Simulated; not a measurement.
# CdY, r2SCAN: a self-consistent calculation at fixed positions

Program: an electronic-structure code (development build), plane waves with its own PAW datasets. The cell is a known structure type with other elements put in, at an estimated volume. It was generated, and needn't be a real material.

## Input

Lengths are in Å, energies in eV and positions fractional. Keys for the starting density, mixing and convergence are left out.

```yaml
crystal:
  lattice:
    - [3.806547, 0.0, 0.0]
    - [0.0, 3.806547, 0.0]
    - [0.0, 0.0, 3.806547]
  atoms:
    - { symbol: Cd, position: [0.5, 0.5, 0.5] }
    - { symbol: "Y", position: [0.0, 0.0, 0.0] }
kpoints:
  mp_grid: { grid: [5, 5, 5], shift: [0.0, 0.0, 0.0] }
magnetization:
  spin_polarized: false
scf:
  occupations: { method: fermi_dirac }
  lower_state_search: "off"
hamiltonian:
  pseudopotentials: { kind: paw }
  xc: r2scan
basis:
  ecutwfc: 500
```

## Result

- Free energy: -12128.6926 eV per cell, -6064.3463 eV per atom (its zero depends on the PAW datasets)
- Energy extrapolated to zero smearing: -12128.6569 eV per cell
- Valence electrons: 31
- k-points at the start of the run: 10
- Spin: not polarised

Electrons near each atom are the smooth valence density's integral over a sphere (radii in Å: Cd 1.40, Y 1.40). The spheres may overlap, only waves up to 11 Å⁻¹ are summed, and the values aren't ionic charges.

| Atom | Electrons |
|---|---|
| Cd 1 | 18.79 |
| Y 2 | 8.73 |

Long-wave Fourier components of the smooth valence density, as its integral over the cell times exp(-iG·r), in electrons:

| h k l | d, Å | Re | Im |
|---|---|---|---|
| 0 0 1 | 3.807 | -8.92 | 0.00 |
| 0 1 0 | 3.807 | -8.92 | 0.00 |
| 1 0 0 | 3.807 | -8.92 | 0.00 |
| 0 1 1 | 2.692 | 16.9 | 0.00 |
| 0 1 -1 | 2.692 | 16.9 | 0.00 |
| 1 0 1 | 2.692 | 16.9 | 0.00 |
| 1 0 -1 | 2.692 | 16.9 | 0.00 |
| 1 1 0 | 2.692 | 16.9 | 0.00 |
| 1 -1 0 | 2.692 | 16.9 | 0.00 |
| 1 1 1 | 2.198 | -6.76 | 0.00 |
| 1 1 -1 | 2.198 | -6.76 | 0.00 |
| 1 -1 1 | 2.198 | -6.76 | 0.00 |
| 1 -1 -1 | 2.198 | -6.76 | 0.00 |
| 0 0 2 | 1.903 | 11.3 | 0.00 |

This state isn't known to be the ground state.
